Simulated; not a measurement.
# Pd3La, a composed functional: a self-consistent calculation at fixed positions

Program: an electronic-structure code (development build), plane waves with its own PAW datasets. The cell matches entry 1538082 of the Crystallography Open Database, at 1.049 times its volume per atom.

## Input

Lengths are in Å, energies in eV and positions fractional. Keys for the starting density, mixing and convergence are left out.

```yaml
crystal:
  lattice:
    - [4.30209673, 0.0, 0.0]
    - [0.0, 4.30209673, 0.0]
    - [0.0, 0.0, 4.30209673]
  atoms:
    - { symbol: Pd, position: [0.0, 0.5, 0.5] }
    - { symbol: Pd, position: [0.5, 0.0, 0.5] }
    - { symbol: Pd, position: [0.5, 0.5, 0.0] }
    - { symbol: La, position: [0.0, 0.0, 0.0] }
kpoints:
  mp_grid: { grid: [4, 4, 4], shift: [0.0, 0.0, 0.0] }
magnetization:
  spin_polarized: false
scf:
  occupations: { method: fermi_dirac }
  lower_state_search: "off"
hamiltonian:
  pseudopotentials: { kind: paw }
  xc: { exchange: { b88: 0.72, rpw86: 0.28 }, correlation: pbe }
basis:
  ecutwfc: 420
```

## Result

- Free energy: -27281.2860 eV per cell, -6820.3215 eV per atom (its zero depends on the PAW datasets)
- Energy extrapolated to zero smearing: -27281.2696 eV per cell
- Valence electrons: 65
- k-points at the start of the run: 10
- Spin: not polarised

Electrons near each atom are the smooth valence density's integral over a sphere (radii in Å: Pd 1.40, La 1.40). The spheres may overlap, only waves up to 11 Å⁻¹ are summed, and the values aren't ionic charges.

| Atom | Electrons |
|---|---|
| Pd 1 | 17.20 |
| Pd 2 | 17.20 |
| Pd 3 | 17.20 |
| La 4 | 8.30 |

Long-wave Fourier components of the smooth valence density, as its integral over the cell times exp(-iG·r), in electrons:

| h k l | d, Å | Re | Im |
|---|---|---|---|
| 0 0 1 | 4.302 | -8.04 | 0.00 |
| 0 1 0 | 4.302 | -8.04 | 0.00 |
| 1 0 0 | 4.302 | -8.04 | 0.00 |
| 0 1 1 | 3.042 | -7.69 | 0.00 |
| 0 1 -1 | 3.042 | -7.69 | 0.00 |
| 1 0 1 | 3.042 | -7.69 | 0.00 |
| 1 0 -1 | 3.042 | -7.69 | 0.00 |
| 1 1 0 | 3.042 | -7.69 | 0.00 |
| 1 -1 0 | 3.042 | -7.69 | 0.00 |
| 1 1 1 | 2.484 | 32.0 | 0.00 |
| 1 1 -1 | 2.484 | 32.0 | 0.00 |
| 1 -1 1 | 2.484 | 32.0 | 0.00 |
| 1 -1 -1 | 2.484 | 32.0 | 0.00 |
| 0 0 2 | 2.151 | 26.5 | 0.00 |

This state isn't known to be the ground state.
